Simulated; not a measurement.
# K3Ag3As2, a composed functional: a self-consistent calculation at fixed positions

Program: an electronic-structure code (development build), plane waves with its own PAW datasets. The cell is strained, with displaced atoms. It was generated, and needn't be a real material.

## Input

Lengths are in Å, energies in eV and positions fractional. Keys for the starting density, mixing and convergence are left out.

```yaml
crystal:
  lattice:
    - [3.079473, 5.258927, -0.05872]
    - [-3.020106, 5.224652, -0.041647]
    - [-3.060181, 1.661276, 7.250168]
  atoms:
    - { symbol: K, position: [0.494507, 0.00519, 0.513407] }
    - { symbol: Ag, position: [0.496457, 0.499882, 0.007789] }
    - { symbol: Ag, position: [0.981138, 0.531134, 0.98444] }
    - { symbol: Ag, position: [0.482782, 0.978236, 0.998416] }
    - { symbol: K, position: [0.081554, 0.798106, 0.306271] }
    - { symbol: K, position: [0.90185, 0.185601, 0.72326] }
    - { symbol: As, position: [0.75046, 0.514362, 0.257847] }
    - { symbol: As, position: [0.239282, 0.471133, 0.762268] }
kpoints:
  mp_grid: { grid: [4, 4, 3], shift: [0.0, 0.0, 0.5] }
magnetization:
  spin_polarized: false
scf:
  occupations: { method: fermi_dirac, width: 0.0339 }
  lower_state_search: "off"
hamiltonian:
  pseudopotentials: { kind: paw }
  xc:
    exchange: { pbe: { weight: 1.0, kappa: 0.615, mu: 0.1051 } }
    correlation: pbe
basis:
  ecutwfc: 420
```

## Result

- Free energy: -36605.1759 eV per cell, -4575.6470 eV per atom (its zero depends on the PAW datasets)
- Energy extrapolated to zero smearing: -36605.1759 eV per cell
- Valence electrons: 114
- k-points at the start of the run: 26
- Spin: not polarised

Electrons near each atom are the smooth valence density's integral over a sphere (radii in Å: K 1.40, Ag 1.40, As 1.40). The spheres may overlap, only waves up to 11 Å⁻¹ are summed, and the values aren't ionic charges.

| Atom | Electrons |
|---|---|
| K 1 | 7.79 |
| Ag 2 | 18.07 |
| Ag 3 | 18.11 |
| Ag 4 | 18.18 |
| K 5 | 7.83 |
| K 6 | 7.83 |
| As 7 | 14.09 |
| As 8 | 14.16 |

Long-wave Fourier components of the smooth valence density, as its integral over the cell times exp(-iG·r), in electrons:

| h k l | d, Å | Re | Im |
|---|---|---|---|
| 0 0 1 | 7.257 | 41.3 | 2.03 |
| 1 0 0 | 5.130 | -10.5 | 0.21 |
| 1 1 0 | 5.117 | -16.1 | -1.53 |
| 0 1 1 | 5.095 | -8.68 | 5.04 |
| 1 0 -1 | 4.790 | -30.4 | -3.41 |
| 0 1 0 | 4.735 | -29.4 | 4.15 |
| 1 1 1 | 4.687 | -28.4 | -5.62 |
| 1 1 -1 | 3.812 | 5.16 | 2.05 |
| 1 0 1 | 3.769 | 5.42 | 1.13 |
| 0 1 2 | 3.768 | 4.90 | 1.88 |
| 0 0 2 | 3.629 | 15.5 | 5.43 |
| 1 0 -2 | 3.388 | -31.0 | -7.84 |
| 0 1 -1 | 3.359 | -32.5 | 2.78 |
| 1 1 2 | 3.318 | -26.0 | -4.48 |

This state isn't known to be the ground state.
